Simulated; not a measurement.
# SiTe2O8Cs, a composed functional: a self-consistent calculation at fixed positions

Program: an electronic-structure code (development build), plane waves with its own PAW datasets. The cell is a known structure type with other elements put in, at an estimated volume, with no exact symmetry. It was generated, and needn't be a real material.

## Input

Lengths are in Å, energies in eV and positions fractional. Keys for the starting density, mixing and convergence are left out.

```yaml
crystal:
  lattice:
    - [5.21596965, -0.00067714, 0.0024974]
    - [-2.6085711, 4.51313328, 0.00012893]
    - [0.00477551, 0.00304256, 9.97400614]
  atoms:
    - { symbol: Si, position: [0.972944, 0.98636, 0.468176] }
    - { symbol: Te, position: [0.347653, 0.688166, 0.677878] }
    - { symbol: Te, position: [0.700596, 0.345942, 0.291564] }
    - { symbol: O, position: [0.337061, 0.690399, 0.856583] }
    - { symbol: O, position: [0.651012, 0.343981, 0.136795] }
    - { symbol: O, position: [0.347474, 0.019173, 0.370309] }
    - { symbol: O, position: [0.928238, 0.28182, 0.36292] }
    - { symbol: O, position: [0.682797, 0.631801, 0.381179] }
    - { symbol: O, position: [0.686767, 0.97098, 0.614996] }
    - { symbol: O, position: [0.042716, 0.719565, 0.620829] }
    - { symbol: O, position: [0.309798, 0.317709, 0.604721] }
    - { symbol: Cs, position: [0.024643, 0.008532, 0.024186] }
kpoints:
  mp_grid: { grid: [4, 4, 2], shift: [0.0, 0.5, 0.5] }
magnetization:
  spin_polarized: false
scf:
  occupations: { method: fermi_dirac }
  lower_state_search: "off"
hamiltonian:
  pseudopotentials: { kind: paw }
  xc: { exchange: r2scan, correlation: pbe }
basis:
  ecutwfc: 500
```

## Result

- Free energy: -24849.3319 eV per cell, -2070.7777 eV per atom (its zero depends on the PAW datasets)
- Energy extrapolated to zero smearing: -24849.3002 eV per cell
- Valence electrons: 93
- k-points at the start of the run: 16
- Spin: not polarised

Electrons near each atom are the smooth valence density's integral over a sphere (radii in Å: Si 1.40, Te 1.40, O 0.95, Cs 1.40). The spheres may overlap, only waves up to 11 Å⁻¹ are summed, and the values aren't ionic charges.

| Atom | Electrons |
|---|---|
| Si 1 | 3.29 |
| Te 2 | 15.52 |
| Te 3 | 17.25 |
| O 4 | 5.76 |
| O 5 | 6.10 |
| O 6 | 5.69 |
| O 7 | 6.17 |
| O 8 | 5.86 |
| O 9 | 5.83 |
| O 10 | 5.79 |
| O 11 | 5.61 |
| Cs 12 | 6.69 |

Long-wave Fourier components of the smooth valence density, as its integral over the cell times exp(-iG·r), in electrons:

| h k l | d, Å | Re | Im |
|---|---|---|---|
| 0 0 1 | 9.974 | -24.0 | -3.75 |
| 0 0 2 | 4.987 | -11.3 | -4.40 |
| 1 -1 0 | 4.517 | -10.5 | -2.10 |
| 1 0 0 | 4.516 | -8.74 | 2.13 |
| 0 1 0 | 4.513 | -6.38 | 1.00 |
| 1 0 1 | 4.115 | 31.0 | -2.75 |
| 1 -1 1 | 4.115 | -23.0 | -1.28 |
| 1 -1 -1 | 4.114 | 28.8 | -2.74 |
| 0 1 1 | 4.112 | -26.6 | 0.69 |
| 1 0 -1 | 4.112 | -24.8 | 1.76 |
| 0 1 -1 | 4.111 | 30.3 | -4.78 |
| 1 0 2 | 3.349 | 3.44 | -2.48 |
| 1 -1 2 | 3.349 | 20.2 | -1.63 |
| 0 1 2 | 3.347 | 17.7 | 0.28 |

This state isn't known to be the ground state.
